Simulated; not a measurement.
# C4O4, PBE: a self-consistent calculation at fixed positions

Program: an electronic-structure code (development build), plane waves with its own PAW datasets. The cell is strained, with displaced atoms. It was generated, and needn't be a real material.

## Input

Lengths are in Å, energies in eV and positions fractional. Keys for the starting density, mixing and convergence are left out.

```yaml
crystal:
  lattice:
    - [5.85755918, -0.03312378, 0.06214651]
    - [-0.03312378, 5.82481238, -0.03757133]
    - [0.06214651, -0.03757133, 5.8500433]
  atoms:
    - { symbol: C, position: [0.95761613, 0.96943922, 0.96381776] }
    - { symbol: C, position: [0.53415597, 0.04877511, 0.45940654] }
    - { symbol: C, position: [0.45454534, 0.54896654, 0.03852971] }
    - { symbol: C, position: [0.0462795, 0.46020519, 0.54295607] }
    - { symbol: O, position: [0.07088364, 0.07193885, 0.07446663] }
    - { symbol: O, position: [0.43100464, 0.93271047, 0.55737122] }
    - { symbol: O, position: [0.570885, 0.43142102, 0.9274791] }
    - { symbol: O, position: [0.92918079, 0.57727358, 0.42614859] }
kpoints:
  mp_grid: { grid: [3, 3, 3], shift: [0.0, 0.5, 0.0] }
magnetization:
  spin_polarized: false
scf:
  occupations: { method: cold, width: 0.0613 }
  lower_state_search: "off"
hamiltonian:
  pseudopotentials: { kind: paw }
  xc: pbe
basis:
  ecutwfc: 420
```

## Result

- Free energy: -3265.9174 eV per cell, -408.2397 eV per atom (its zero depends on the PAW datasets)
- Energy extrapolated to zero smearing: -3265.9174 eV per cell
- Valence electrons: 40
- k-points at the start of the run: 14
- Spin: not polarised

Electrons near each atom are the smooth valence density's integral over a sphere (radii in Å: C 1.06, O 0.95). The spheres may overlap, only waves up to 11 Å⁻¹ are summed, and the values aren't ionic charges.

| Atom | Electrons |
|---|---|
| C 1 | 4.90 |
| C 2 | 5.12 |
| C 3 | 4.59 |
| C 4 | 4.34 |
| O 5 | 6.05 |
| O 6 | 6.13 |
| O 7 | 5.94 |
| O 8 | 5.85 |

Long-wave Fourier components of the smooth valence density, as its integral over the cell times exp(-iG·r), in electrons:

| h k l | d, Å | Re | Im |
|---|---|---|---|
| 1 0 0 | 5.856 | -0.09 | -0.21 |
| 0 0 1 | 5.849 | -0.17 | -0.60 |
| 0 1 0 | 5.824 | 0.18 | -0.06 |
| 1 0 1 | 4.183 | 0.11 | -4.69 |
| 0 1 -1 | 4.153 | -0.57 | -4.31 |
| 1 -1 0 | 4.153 | 0.12 | -4.84 |
| 1 1 0 | 4.107 | -0.04 | -4.70 |
| 0 1 1 | 4.101 | 0.03 | -5.43 |
| 1 0 -1 | 4.095 | 0.55 | 5.04 |
| 1 -1 1 | 3.425 | 22.1 | -0.14 |
| 1 1 1 | 3.370 | 22.1 | 0.95 |
| 1 1 -1 | 3.352 | 22.6 | -1.87 |
| 1 -1 -1 | 3.348 | 22.2 | 1.60 |
| 2 0 0 | 2.928 | 17.8 | 0.11 |

This state isn't known to be the ground state.
